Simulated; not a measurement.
# TbSb, PBE: a self-consistent calculation at fixed positions

Program: an electronic-structure code (development build), plane waves with its own PAW datasets. The system is an isolated atom, molecule or cluster in a periodic box.

## Input

Lengths are in Å, energies in eV and positions fractional. Keys for the starting density, mixing and convergence are left out.

```yaml
crystal:
  lattice:
    - [7.741442, 0.0, 0.0]
    - [0.0, 7.627904, 0.0]
    - [0.0, 0.0, 9.007897]
  atoms:
    - { symbol: Tb, position: [0.200318, 0.217215, 0.359476] }
    - { symbol: Sb, position: [0.995016, 0.297383, 0.67798] }
kpoints:
  mp_grid: { grid: [1, 1, 1], shift: [0.0, 0.0, 0.0] }
magnetization:
  spin_polarized: false
scf:
  occupations: { method: fermi_dirac }
  lower_state_search: "off"
hamiltonian:
  pseudopotentials: { kind: paw }
  xc: pbe
basis:
  ecutwfc: 420
```

## Result

- Free energy: -16419.4119 eV per cell, -8209.7059 eV per atom (its zero depends on the PAW datasets)
- Energy extrapolated to zero smearing: -16418.8206 eV per cell
- Valence electrons: 34
- k-points at the start of the run: 1
- Spin: not polarised

Electrons near each atom are the smooth valence density's integral over a sphere (radii in Å: Tb 1.40, Sb 1.40). The spheres may overlap, only waves up to 11 Å⁻¹ are summed, and the values aren't ionic charges.

| Atom | Electrons |
|---|---|
| Tb 1 | 16.77 |
| Sb 2 | 12.90 |

Long-wave Fourier components of the smooth valence density, as its integral over the cell times exp(-iG·r), in electrons:

| h k l | d, Å | Re | Im |
|---|---|---|---|
| 0 0 1 | 9.008 | -17.4 | -0.53 |
| 1 0 0 | 7.741 | 19.1 | -15.7 |
| 0 1 0 | 7.628 | -0.59 | -29.8 |
| 1 0 1 | 5.871 | -20.9 | 17.2 |
| 1 0 -1 | 5.871 | 3.05 | 1.70 |
| 0 1 1 | 5.821 | -1.38 | 9.52 |
| 0 1 -1 | 5.821 | 0.63 | 21.3 |
| 1 1 0 | 5.433 | -16.9 | -19.9 |
| 1 -1 0 | 5.433 | 11.6 | 13.6 |
| 1 1 1 | 4.653 | 14.0 | 16.9 |
| 1 1 -1 | 4.653 | 5.11 | 2.54 |
| 1 -1 1 | 4.653 | -16.5 | -20.7 |
| 1 -1 -1 | 4.653 | 1.05 | 8.70 |
| 0 0 2 | 4.504 | -9.75 | 5.27 |

This state isn't known to be the ground state.
